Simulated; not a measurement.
# Ge4Ca2Be4, r2SCAN: a self-consistent calculation at fixed positions

Program: an electronic-structure code (development build), plane waves with its own PAW datasets. The cell is strained, with displaced atoms. It was generated, and needn't be a real material.

## Input

Lengths are in Å, energies in eV and positions fractional. Keys for the starting density, mixing and convergence are left out.

```yaml
crystal:
  lattice:
    - [3.897646, 0.018257, -0.032648]
    - [0.018257, 4.032528, 0.009235]
    - [-0.080564, 0.022789, 9.836411]
  atoms:
    - { symbol: Ge, position: [0.241367, 0.24741, 0.365769] }
    - { symbol: Ge, position: [0.754233, 0.750984, 0.637947] }
    - { symbol: Ca, position: [0.239085, 0.258341, 0.745774] }
    - { symbol: Ca, position: [0.756967, 0.734947, 0.257605] }
    - { symbol: Be, position: [0.254068, 0.253655, 0.105765] }
    - { symbol: Be, position: [0.761051, 0.732288, 0.891355] }
    - { symbol: Ge, position: [0.759492, 0.247835, 0.998406] }
    - { symbol: Ge, position: [0.255029, 0.764231, 0.999072] }
    - { symbol: Be, position: [0.747954, 0.259826, 0.4937] }
    - { symbol: Be, position: [0.249743, 0.728675, 0.497794] }
kpoints:
  mp_grid: { grid: [5, 5, 2], shift: [0.0, 0.5, 0.5] }
magnetization:
  spin_polarized: false
scf:
  occupations: { method: fermi_dirac, width: 0.0708 }
  lower_state_search: "off"
hamiltonian:
  pseudopotentials: { kind: paw }
  xc: r2scan
basis:
  ecutwfc: 500
```

## Result

- Free energy: -21230.5576 eV per cell, -2123.0558 eV per atom (its zero depends on the PAW datasets)
- Energy extrapolated to zero smearing: -21230.5457 eV per cell
- Valence electrons: 84
- k-points at the start of the run: 25
- Spin: not polarised

Electrons near each atom are the smooth valence density's integral over a sphere (radii in Å: Ge 1.40, Ca 1.40, Be 1.31). The spheres may overlap, only waves up to 11 Å⁻¹ are summed, and the values aren't ionic charges.

| Atom | Electrons |
|---|---|
| Ge 1 | 13.24 |
| Ge 2 | 13.17 |
| Ca 3 | 8.52 |
| Ca 4 | 8.51 |
| Be 5 | 2.23 |
| Be 6 | 2.26 |
| Ge 7 | 13.30 |
| Ge 8 | 13.30 |
| Be 9 | 1.88 |
| Be 10 | 1.87 |

Long-wave Fourier components of the smooth valence density, as its integral over the cell times exp(-iG·r), in electrons:

| h k l | d, Å | Re | Im |
|---|---|---|---|
| 0 0 1 | 9.835 | 7.73 | 0.36 |
| 0 0 2 | 4.918 | 8.28 | 0.93 |
| 0 1 0 | 4.032 | 0.02 | -0.09 |
| 1 0 0 | 3.897 | 2.02 | 0.00 |
| 0 1 1 | 3.737 | -3.44 | 0.16 |
| 0 1 -1 | 3.725 | 5.57 | -0.15 |
| 1 0 -1 | 3.644 | 4.27 | 0.01 |
| 1 0 1 | 3.603 | -4.77 | 0.02 |
| 0 0 3 | 3.278 | 36.8 | -0.29 |
| 0 1 2 | 3.125 | 19.4 | -0.48 |
| 0 1 -2 | 3.111 | -16.0 | -0.49 |
| 1 0 -2 | 3.079 | -17.8 | -0.84 |
| 1 0 2 | 3.030 | 16.7 | -0.14 |
| 1 1 0 | 2.815 | -10.6 | -2.24 |

This state isn't known to be the ground state.
